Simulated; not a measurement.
# AgTl2W, PBE with spin-orbit coupling: a self-consistent calculation at fixed positions

Program: an electronic-structure code (development build), plane waves with its own PAW datasets. The cell is a known structure type with other elements put in, at an estimated volume. It was generated, and needn't be a real material.

## Input

Lengths are in Å, energies in eV and positions fractional. Keys for the starting density, mixing and convergence are left out.

```yaml
crystal:
  lattice:
    - [4.259321, 0.0, 0.0]
    - [0.0, 4.259321, 0.0]
    - [0.0, 0.0, 4.16695]
  atoms:
    - { symbol: Ag, position: [0.0, 0.0, 0.0] }
    - { symbol: Tl, position: [0.0, 0.5, 0.5] }
    - { symbol: Tl, position: [0.5, 0.0, 0.5] }
    - { symbol: W, position: [0.5, 0.5, 0.0] }
kpoints:
  mp_grid: { grid: [4, 4, 4], shift: [0.5, 0.5, 0.0] }
magnetization:
  noncollinear: true
  spin_orbit: true
scf:
  occupations: { method: cold, width: 0.0137 }
hamiltonian:
  pseudopotentials: { kind: paw_fr }
  xc: pbe
basis:
  ecutwfc: 420
```

## Result

- Free energy: -40958.4017 eV per cell, -10239.6004 eV per atom (its zero depends on the PAW datasets)
- Energy extrapolated to zero smearing: -40958.4016 eV per cell
- Valence electrons: 59
- k-points at the start of the run: 9
- Spin: spinor wavefunctions, with every site's spin moment under 0.01 μB

Electrons near each atom are the smooth valence density's integral over a sphere (radii in Å: Ag 1.40, Tl 1.40, W 1.40). The spheres may overlap, only waves up to 11 Å⁻¹ are summed, and the values aren't ionic charges.

| Atom | Electrons |
|---|---|
| Ag 1 | 18.20 |
| Tl 2 | 11.54 |
| Tl 3 | 11.54 |
| W 4 | 12.21 |

Long-wave Fourier components of the smooth valence density, as its integral over the cell times exp(-iG·r), in electrons:

| h k l | d, Å | Re | Im |
|---|---|---|---|
| 0 1 0 | 4.259 | 5.32 | 0.00 |
| 1 0 0 | 4.259 | 5.32 | 0.00 |
| 0 0 1 | 4.167 | 6.79 | 0.00 |
| 1 1 0 | 3.012 | 6.07 | 0.00 |
| 1 -1 0 | 3.012 | 6.07 | 0.00 |
| 0 1 1 | 2.979 | 5.36 | 0.00 |
| 0 1 -1 | 2.979 | 5.36 | 0.00 |
| 1 0 1 | 2.979 | 5.36 | 0.00 |
| 1 0 -1 | 2.979 | 5.36 | 0.00 |
| 1 1 1 | 2.441 | 26.7 | 0.00 |
| 1 1 -1 | 2.441 | 26.7 | 0.00 |
| 1 -1 1 | 2.441 | 26.7 | 0.00 |
| 1 -1 -1 | 2.441 | 26.7 | 0.00 |
| 0 2 0 | 2.130 | 22.0 | 0.00 |

A later search on this cell and these settings reached a state 7.6 meV per atom lower, so the state above isn't the ground state.
